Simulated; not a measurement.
# K2NaF6Mo, revPBE with spin-orbit coupling: a self-consistent calculation at fixed positions

Program: an electronic-structure code (development build), plane waves with its own PAW datasets. The cell is strained, with displaced atoms. It was generated, and needn't be a real material.

## Input

Lengths are in Å, energies in eV and positions fractional. Keys for the starting density, mixing and convergence are left out.

```yaml
crystal:
  lattice:
    - [0.102462, 4.285785, 4.182022]
    - [4.343555, -0.015362, 4.299847]
    - [4.373485, 4.433539, -0.045292]
  atoms:
    - { symbol: K, position: [0.259794, 0.252339, 0.247514] }
    - { symbol: K, position: [0.74134, 0.757232, 0.759254] }
    - { symbol: Na, position: [0.498425, 0.497719, 0.501591] }
    - { symbol: F, position: [0.76524, 0.236385, 0.237384] }
    - { symbol: F, position: [0.241789, 0.763931, 0.238792] }
    - { symbol: F, position: [0.239427, 0.757526, 0.758477] }
    - { symbol: F, position: [0.758813, 0.244052, 0.760441] }
    - { symbol: F, position: [0.235936, 0.233017, 0.76754] }
    - { symbol: F, position: [0.760618, 0.756407, 0.247455] }
    - { symbol: Mo, position: [0.000999, 0.997331, 0.003311] }
kpoints:
  mp_grid: { grid: [4, 4, 4], shift: [0.0, 0.5, 0.5] }
magnetization:
  noncollinear: true
  spin_orbit: true
scf:
  occupations: { method: fermi_dirac }
hamiltonian:
  pseudopotentials: { kind: paw_fr }
  xc: revpbe
basis:
  ecutwfc: 420
```

## Result

- Free energy: -14399.8674 eV per cell, -1439.9867 eV per atom (its zero depends on the PAW datasets)
- Energy extrapolated to zero smearing: -14399.6801 eV per cell
- Valence electrons: 83
- k-points at the start of the run: 32
- Spin: spinor wavefunctions, with every site's spin moment under 0.01 μB

Electrons near each atom are the smooth valence density's integral over a sphere (radii in Å: K 1.40, Na 1.40, F 0.96, Mo 1.40). The spheres may overlap, only waves up to 11 Å⁻¹ are summed, and the values aren't ionic charges.

| Atom | Electrons |
|---|---|
| K 1 | 7.80 |
| K 2 | 7.80 |
| Na 3 | 8.49 |
| F 4 | 6.73 |
| F 5 | 6.72 |
| F 6 | 6.72 |
| F 7 | 6.71 |
| F 8 | 6.74 |
| F 9 | 6.73 |
| Mo 10 | 12.80 |

Long-wave Fourier components of the smooth valence density, as the integral over the cell of the density times exp(-iG·r), in electrons:

| h k l | d, Å | Re | Im |
|---|---|---|---|
| 0 0 1 | 5.062 | 6.17 | -0.17 |
| 0 1 0 | 5.019 | 5.90 | 0.11 |
| 1 1 1 | 4.993 | 5.70 | -0.20 |
| 1 0 0 | 4.838 | 4.87 | -0.14 |
| 1 0 1 | 4.363 | 17.4 | -0.44 |
| 0 1 1 | 4.305 | 17.4 | -0.21 |
| 1 1 0 | 4.261 | 17.4 | -0.12 |
| 1 1 2 | 3.113 | 14.0 | -1.68 |
| 0 1 -1 | 3.108 | 14.1 | -0.15 |
| 1 2 1 | 3.056 | 13.8 | -1.93 |
| 1 -1 0 | 3.018 | 13.6 | -0.07 |
| 1 0 -1 | 3.002 | 13.6 | 0.04 |
| 2 1 1 | 2.992 | 13.5 | -0.32 |
| 1 0 2 | 2.669 | -0.61 | -0.30 |

A later search on this cell and these settings reached a state 129 meV per atom lower, so the state above isn't the ground state.
